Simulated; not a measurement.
# Ba3Cd2B4, r2SCAN: a self-consistent calculation at fixed positions

Program: an electronic-structure code (development build), plane waves with its own PAW datasets. The cell is a known structure type with other elements put in, then strained and with its atoms displaced. It was generated, and needn't be a real material.

## Input

Lengths are in Å, energies in eV and positions fractional. Keys for the starting density, mixing and convergence are left out.

```yaml
crystal:
  lattice:
    - [-0.023357, 4.239764, 0.193931]
    - [7.499158, -2.162674, -0.168093]
    - [2.495832, -0.297352, -6.158764]
  atoms:
    - { symbol: Ba, position: [0.157857, 0.288982, 0.408924] }
    - { symbol: Ba, position: [0.896525, 0.741791, 0.599251] }
    - { symbol: Ba, position: [0.981996, 0.995917, 0.006961] }
    - { symbol: Cd, position: [0.344063, 0.662107, 0.985378] }
    - { symbol: Cd, position: [0.666548, 0.345486, 0.02974] }
    - { symbol: B, position: [0.231477, 0.426486, 0.816779] }
    - { symbol: B, position: [0.778054, 0.591863, 0.180605] }
    - { symbol: B, position: [0.51529, 0.006774, 0.676847] }
    - { symbol: B, position: [0.486018, 0.995661, 0.312343] }
kpoints:
  mp_grid: { grid: [5, 3, 3], shift: [0.5, 0.0, 0.0] }
magnetization:
  spin_polarized: false
scf:
  occupations: { method: fermi_dirac }
  lower_state_search: "off"
hamiltonian:
  pseudopotentials: { kind: paw }
  xc: r2scan
basis:
  ecutwfc: 500
```

## Result

- Free energy: -35047.6631 eV per cell, -3894.1848 eV per atom (its zero depends on the PAW datasets)
- Energy extrapolated to zero smearing: -35047.5526 eV per cell
- Valence electrons: 82
- k-points at the start of the run: 23
- Spin: not polarised

Electrons near each atom are the smooth valence density's integral over a sphere (radii in Å: Ba 1.40, Cd 1.40, B 1.15). The spheres may overlap, only waves up to 11 Å⁻¹ are summed, and the values aren't ionic charges.

| Atom | Electrons |
|---|---|
| Ba 1 | 7.46 |
| Ba 2 | 7.47 |
| Ba 3 | 7.51 |
| Cd 4 | 19.03 |
| Cd 5 | 18.98 |
| B 6 | 2.39 |
| B 7 | 2.47 |
| B 8 | 2.33 |
| B 9 | 2.33 |

Long-wave Fourier components of the smooth valence density, as its integral over the cell times exp(-iG·r), in electrons:

| h k l | d, Å | Re | Im |
|---|---|---|---|
| 0 1 0 | 6.911 | -13.7 | 1.14 |
| 0 0 1 | 6.115 | 30.7 | -1.76 |
| 0 1 1 | 5.825 | -23.6 | 2.22 |
| 1 0 0 | 4.069 | -7.80 | -0.06 |
| 1 -1 0 | 4.014 | -4.22 | 0.11 |
| 0 1 -1 | 3.896 | -6.04 | -0.20 |
| 1 -1 -1 | 3.711 | -7.94 | 0.74 |
| 0 2 1 | 3.674 | 1.83 | -0.93 |
| 0 2 0 | 3.455 | -10.7 | 2.12 |
| 1 0 1 | 3.428 | -11.4 | 2.86 |
| 1 0 -1 | 3.349 | -16.7 | 0.61 |
| 0 1 2 | 3.306 | -9.60 | 1.02 |
| 1 -2 -1 | 3.195 | 32.6 | 1.99 |
| 1 1 0 | 3.153 | 20.8 | 0.70 |

This state isn't known to be the ground state.
